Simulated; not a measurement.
# TeNGe7H4, a composed functional: a self-consistent calculation at fixed positions

Program: an electronic-structure code (development build), plane waves with its own PAW datasets. The cell is a known structure type with other elements put in, at an estimated volume. It was generated, and needn't be a real material.

## Input

Lengths are in Å, energies in eV and positions fractional. Keys for the starting density, mixing and convergence are left out.

```yaml
crystal:
  lattice:
    - [5.53553, 4.995676, 0.0]
    - [5.53553, -4.995676, 0.0]
    - [0.10116, 0.0, -4.744717]
  atoms:
    - { symbol: Te, position: [0.10183, 0.10183, 0.58142] }
    - { symbol: "N", position: [0.4244, 0.4244, 0.7805] }
    - { symbol: Ge, position: [0.6669, 0.6669, 0.0647] }
    - { symbol: Ge, position: [0.5883, 0.8735, 0.1447] }
    - { symbol: Ge, position: [0.8735, 0.5883, 0.1447] }
    - { symbol: H, position: [0.451, 0.927, 0.06] }
    - { symbol: H, position: [0.927, 0.451, 0.06] }
    - { symbol: Ge, position: [0.7175, 0.0019, 0.3046] }
    - { symbol: Ge, position: [0.0019, 0.7175, 0.3046] }
    - { symbol: H, position: [0.656383, 0.161041, 0.357291] }
    - { symbol: H, position: [0.161041, 0.656383, 0.357291] }
    - { symbol: Ge, position: [0.9217, 0.9217, 0.3816] }
    - { symbol: Ge, position: [0.5318, 0.5318, 0.9045] }
kpoints:
  mp_grid: { grid: [3, 3, 4], shift: [0.5, 0.5, 0.5] }
magnetization:
  spin_polarized: false
scf:
  occupations: { method: fermi_dirac }
  lower_state_search: "off"
hamiltonian:
  pseudopotentials: { kind: paw }
  xc: { exchange: { rpbe: 0.28, rpw86: 0.72 }, correlation: pbe }
basis:
  ecutwfc: 420
```

## Result

- Free energy: -37628.0326 eV per cell, -2894.4640 eV per atom (its zero depends on the PAW datasets)
- Energy extrapolated to zero smearing: -37627.9286 eV per cell
- Valence electrons: 123
- k-points at the start of the run: 12
- Spin: not polarised

Electrons near each atom are the smooth valence density's integral over a sphere (radii in Å: Te 1.40, N 1.02, Ge 1.40, H 0.66). The spheres may overlap, only waves up to 11 Å⁻¹ are summed, and the values aren't ionic charges.

| Atom | Electrons |
|---|---|
| Te 1 | 14.21 |
| N 2 | 5.66 |
| Ge 3 | 18.58 |
| Ge 4 | 17.65 |
| Ge 5 | 17.65 |
| H 6 | 1.10 |
| H 7 | 1.10 |
| Ge 8 | 17.68 |
| Ge 9 | 17.68 |
| H 10 | 0.93 |
| H 11 | 0.93 |
| Ge 12 | 17.63 |
| Ge 13 | 16.37 |

Long-wave Fourier components of the smooth valence density, as its integral over the cell times exp(-iG·r), in electrons:

| h k l | d, Å | Re | Im |
|---|---|---|---|
| 0 1 0 | 7.417 | 7.92 | 37.8 |
| 1 0 0 | 7.417 | 7.92 | 37.8 |
| 1 1 0 | 5.534 | -10.9 | 4.64 |
| 1 -1 0 | 4.996 | 39.6 | 0.00 |
| 0 0 1 | 4.745 | 8.80 | -38.4 |
| 0 1 1 | 4.023 | -1.43 | 0.80 |
| 1 0 1 | 4.023 | -1.43 | 0.80 |
| 0 1 -1 | 3.971 | -66.5 | 34.2 |
| 1 0 -1 | 3.971 | -66.5 | 34.2 |
| 0 2 0 | 3.708 | 21.8 | -15.5 |
| 2 0 0 | 3.708 | 21.8 | -15.5 |
| 1 1 1 | 3.641 | 6.60 | 6.72 |
| 1 1 -1 | 3.565 | -39.3 | -48.5 |
| 1 2 0 | 3.461 | -7.92 | -3.62 |

This state isn't known to be the ground state.
